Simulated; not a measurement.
# Si4Au4Cd4, r2SCAN: a self-consistent calculation at fixed positions

Program: an electronic-structure code (development build), plane waves with its own PAW datasets. The cell is disordered. It was generated, and needn't be a real material.

## Input

Lengths are in Å, energies in eV and positions fractional. Keys for the starting density, mixing and convergence are left out.

```yaml
crystal:
  lattice:
    - [6.67454, 0.524321, -0.04594]
    - [-0.981312, 6.397797, -0.448319]
    - [-0.371945, -2.172694, 6.869526]
  atoms:
    - { symbol: Si, position: [0.617205, 0.567489, 0.308404] }
    - { symbol: Si, position: [0.789726, 0.361632, 0.945246] }
    - { symbol: Si, position: [0.975925, 0.006358, 0.237646] }
    - { symbol: Si, position: [0.626997, 0.097743, 0.110072] }
    - { symbol: Au, position: [0.47102, 0.614613, 0.92717] }
    - { symbol: Au, position: [0.873487, 0.751773, 0.837078] }
    - { symbol: Au, position: [0.202878, 0.290193, 0.592106] }
    - { symbol: Au, position: [0.382398, 0.91158, 0.321282] }
    - { symbol: Cd, position: [0.749387, 0.290577, 0.528186] }
    - { symbol: Cd, position: [0.23183, 0.344054, 0.189199] }
    - { symbol: Cd, position: [0.016603, 0.713235, 0.443915] }
    - { symbol: Cd, position: [0.29588, 0.974995, 0.809829] }
kpoints:
  mp_grid: { grid: [3, 3, 3], shift: [0.0, 0.0, 0.0] }
magnetization:
  spin_polarized: false
scf:
  occupations: { method: fermi_dirac, width: 0.0455 }
  lower_state_search: "off"
hamiltonian:
  pseudopotentials: { kind: paw }
  xc: r2scan
basis:
  ecutwfc: 500
```

## Result

- Free energy: -88277.6725 eV per cell, -7356.4727 eV per atom (its zero depends on the PAW datasets)
- Energy extrapolated to zero smearing: -88277.6568 eV per cell
- Valence electrons: 172
- k-points at the start of the run: 14
- Spin: not polarised

Electrons near each atom are the smooth valence density's integral over a sphere (radii in Å: Si 1.40, Au 1.40, Cd 1.40). The spheres may overlap, only waves up to 11 Å⁻¹ are summed, and the values aren't ionic charges.

| Atom | Electrons |
|---|---|
| Si 1 | 2.94 |
| Si 2 | 2.85 |
| Si 3 | 3.00 |
| Si 4 | 3.04 |
| Au 5 | 17.72 |
| Au 6 | 17.72 |
| Au 7 | 17.71 |
| Au 8 | 17.74 |
| Cd 9 | 18.63 |
| Cd 10 | 18.66 |
| Cd 11 | 18.67 |
| Cd 12 | 18.60 |

Long-wave Fourier components of the smooth valence density, as its integral over the cell times exp(-iG·r), in electrons:

| h k l | d, Å | Re | Im |
|---|---|---|---|
| 0 0 1 | 6.700 | -14.6 | 6.29 |
| 1 0 0 | 6.633 | 1.84 | -30.3 |
| 0 1 0 | 6.029 | -2.54 | 5.69 |
| 0 1 -1 | 5.607 | 7.29 | 17.2 |
| 1 0 -1 | 5.011 | -12.2 | -7.83 |
| 1 -1 0 | 4.726 | 2.79 | -18.5 |
| 1 0 1 | 4.463 | -34.0 | -0.20 |
| 1 -1 1 | 4.293 | 44.0 | 27.7 |
| 1 1 -1 | 4.271 | -8.82 | -12.9 |
| 1 1 0 | 4.237 | -15.6 | -9.78 |
| 0 1 1 | 3.841 | -9.22 | 22.1 |
| 1 -1 -1 | 3.539 | 11.5 | 4.77 |
| 0 1 -2 | 3.521 | 34.6 | -22.9 |
| 0 0 2 | 3.350 | 1.52 | 24.2 |

This state isn't known to be the ground state.
